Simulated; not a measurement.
# Cu2Pt2N2, PBE: a self-consistent calculation at fixed positions

Program: an electronic-structure code (development build), plane waves with its own PAW datasets. The cell is a known structure type with other elements put in, then strained and with its atoms displaced. It was generated, and needn't be a real material.

## Input

Lengths are in Å, energies in eV and positions fractional. Keys for the starting density, mixing and convergence are left out.

```yaml
crystal:
  lattice:
    - [3.5908, 0.007937, -0.010595]
    - [0.007869, 3.487057, -0.0365]
    - [-0.016286, -0.056589, 5.433981]
  atoms:
    - { symbol: Cu, position: [0.24645, 0.733951, 0.120337] }
    - { symbol: Cu, position: [0.757177, 0.2558, 0.893475] }
    - { symbol: Pt, position: [0.254398, 0.246789, 0.419727] }
    - { symbol: Pt, position: [0.730145, 0.782623, 0.531415] }
    - { symbol: "N", position: [0.282285, 0.256899, 0.846554] }
    - { symbol: "N", position: [0.725252, 0.756271, 0.127132] }
kpoints:
  mp_grid: { grid: [5, 5, 4], shift: [0.0, 0.0, 0.0] }
magnetization:
  spin_polarized: false
scf:
  occupations: { method: tetrahedron }
  lower_state_search: "off"
hamiltonian:
  pseudopotentials: { kind: paw }
  xc: pbe
basis:
  ecutwfc: 420
```

## Result

- Free energy: -39057.7529 eV per cell, -6509.6255 eV per atom (its zero depends on the PAW datasets)
- Valence electrons: 84
- k-points at the start of the run: 51
- Spin: not polarised

Electrons near each atom are the smooth valence density's integral over a sphere (radii in Å: Cu 1.40, Pt 1.40, N 1.02). The spheres may overlap, only waves up to 11 Å⁻¹ are summed, and the values aren't ionic charges.

| Atom | Electrons |
|---|---|
| Cu 1 | 19.89 |
| Cu 2 | 19.63 |
| Pt 3 | 17.31 |
| Pt 4 | 17.20 |
| N 5 | 4.83 |
| N 6 | 4.94 |

Long-wave Fourier components of the smooth valence density, as its integral over the cell times exp(-iG·r), in electrons:

| h k l | d, Å | Re | Im |
|---|---|---|---|
| 0 0 1 | 5.433 | 3.39 | -5.04 |
| 1 0 0 | 3.591 | -2.19 | -0.10 |
| 0 1 0 | 3.486 | 0.63 | -0.33 |
| 1 0 -1 | 3.004 | 22.8 | 0.31 |
| 1 0 1 | 2.987 | -19.6 | 0.09 |
| 0 1 -1 | 2.962 | -20.4 | -2.11 |
| 0 1 1 | 2.907 | 12.7 | -0.54 |
| 0 0 2 | 2.716 | 17.1 | 4.02 |
| 1 1 0 | 2.507 | 3.06 | 1.69 |
| 1 -1 0 | 2.496 | -3.66 | 3.69 |
| 1 1 -1 | 2.293 | 29.4 | -1.53 |
| 1 -1 1 | 2.277 | -29.2 | -2.55 |
| 1 1 1 | 2.260 | 30.8 | 1.08 |
| 1 -1 -1 | 2.259 | -30.2 | 0.04 |

This state isn't known to be the ground state.
